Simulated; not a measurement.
# O, r2SCAN: a self-consistent calculation at fixed positions

Program: an electronic-structure code (development build), plane waves with its own PAW datasets. The system is an isolated atom, molecule or cluster in a periodic box.

## Input

Lengths are in Å, energies in eV and positions fractional. Keys for the starting density, mixing and convergence are left out.

```yaml
crystal:
  lattice:
    - [9.820316, 0.0, 0.0]
    - [0.0, 8.819625, 0.0]
    - [0.0, 0.0, 11.517503]
  atoms:
    - { symbol: O, position: [0.396716, 0.827923, 0.613154] }
kpoints:
  mp_grid: { grid: [1, 1, 1], shift: [0.0, 0.0, 0.0] }
magnetization:
  spin_polarized: false
scf:
  occupations: { method: fermi_dirac }
  lower_state_search: "off"
hamiltonian:
  pseudopotentials: { kind: paw }
  xc: r2scan
basis:
  ecutwfc: 500
```

## Result

- Free energy: -560.6442 eV per cell, -560.6442 eV per atom (its zero depends on the PAW datasets)
- Energy extrapolated to zero smearing: -560.4532 eV per cell
- Valence electrons: 6
- k-points at the start of the run: 1
- Spin: not polarised

Electrons near each atom are the smooth valence density's integral over a sphere (radii in Å: O 0.95). The spheres may overlap, only waves up to 11 Å⁻¹ are summed, and the values aren't ionic charges.

| Atom | Electrons |
|---|---|
| O 1 | 5.02 |

Long-wave Fourier components of the smooth valence density, as its integral over the cell times exp(-iG·r), in electrons:

| h k l | d, Å | Re | Im |
|---|---|---|---|
| 0 0 1 | 11.518 | -4.43 | 3.81 |
| 1 0 0 | 9.820 | -4.61 | -3.50 |
| 0 1 0 | 8.820 | 2.70 | 5.06 |
| 1 0 1 | 7.473 | 5.63 | -0.35 |
| 1 0 -1 | 7.473 | 1.18 | 5.51 |
| 0 1 1 | 7.002 | -5.21 | -2.02 |
| 0 1 -1 | 7.002 | 1.23 | -5.45 |
| 1 1 0 | 6.562 | 0.88 | -5.47 |
| 1 -1 0 | 6.562 | -5.03 | 2.32 |
| 0 0 2 | 5.759 | 0.80 | -5.35 |
| 1 1 1 | 5.701 | 2.83 | 4.60 |
| 1 1 -1 | 5.701 | -4.13 | 3.48 |
| 1 -1 1 | 5.701 | 2.24 | -4.91 |
| 1 -1 -1 | 5.701 | 5.19 | 1.48 |

This state isn't known to be the ground state.
